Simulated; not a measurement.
# Ag2Be4, PBE: a self-consistent calculation at fixed positions

Program: an electronic-structure code (development build), plane waves with its own PAW datasets. The cell is strained, with displaced atoms. It was generated, and needn't be a real material.

## Input

Lengths are in Å, energies in eV and positions fractional. Keys for the starting density, mixing and convergence are left out.

```yaml
crystal:
  lattice:
    - [0.000382, 3.041739, 3.042276]
    - [3.040058, 0.003061, 3.039597]
    - [3.042865, 3.041867, 0.000253]
  atoms:
    - { symbol: Ag, position: [0.02614, 0.997409, 0.97778] }
    - { symbol: Ag, position: [0.259296, 0.228657, 0.256026] }
    - { symbol: Be, position: [0.586226, 0.671073, 0.653857] }
    - { symbol: Be, position: [0.146748, 0.641631, 0.608961] }
    - { symbol: Be, position: [0.600565, 0.593054, 0.171683] }
    - { symbol: Be, position: [0.624267, 0.145694, 0.636252] }
kpoints:
  mp_grid: { grid: [5, 5, 5], shift: [0.0, 0.0, 0.0] }
magnetization:
  spin_polarized: false
scf:
  occupations: { method: fermi_dirac }
  lower_state_search: "off"
hamiltonian:
  pseudopotentials: { kind: paw }
  xc: pbe
basis:
  ecutwfc: 420
```

## Result

- Free energy: -15550.5562 eV per cell, -2591.7594 eV per atom (its zero depends on the PAW datasets)
- Energy extrapolated to zero smearing: -15550.5324 eV per cell
- Valence electrons: 46
- k-points at the start of the run: 63
- Spin: not polarised

Electrons near each atom are the smooth valence density's integral over a sphere (radii in Å: Ag 1.40, Be 1.31). The spheres may overlap, only waves up to 11 Å⁻¹ are summed, and the values aren't ionic charges.

| Atom | Electrons |
|---|---|
| Ag 1 | 18.65 |
| Ag 2 | 18.66 |
| Be 3 | 2.61 |
| Be 4 | 2.59 |
| Be 5 | 2.56 |
| Be 6 | 2.57 |

Long-wave Fourier components of the smooth valence density, as its integral over the cell times exp(-iG·r), in electrons:

| h k l | d, Å | Re | Im |
|---|---|---|---|
| 1 1 1 | 3.513 | 12.1 | 12.6 |
| 0 0 1 | 3.512 | 11.9 | -10.8 |
| 1 0 0 | 3.512 | 11.3 | -15.3 |
| 0 1 0 | 3.508 | 14.6 | -12.3 |
| 0 1 1 | 3.041 | -0.19 | 0.82 |
| 1 1 0 | 3.041 | 0.40 | -2.82 |
| 1 0 1 | 3.040 | 0.20 | 0.91 |
| 1 1 2 | 2.151 | 18.3 | 1.27 |
| 1 0 -1 | 2.151 | 17.9 | -2.86 |
| 2 1 1 | 2.151 | 18.2 | -1.68 |
| 1 2 1 | 2.150 | 18.2 | 1.77 |
| 1 -1 0 | 2.149 | 17.9 | -3.31 |
| 0 1 -1 | 2.149 | 18.1 | 0.32 |
| 0 1 2 | 1.835 | 6.49 | 9.34 |

This state isn't known to be the ground state.
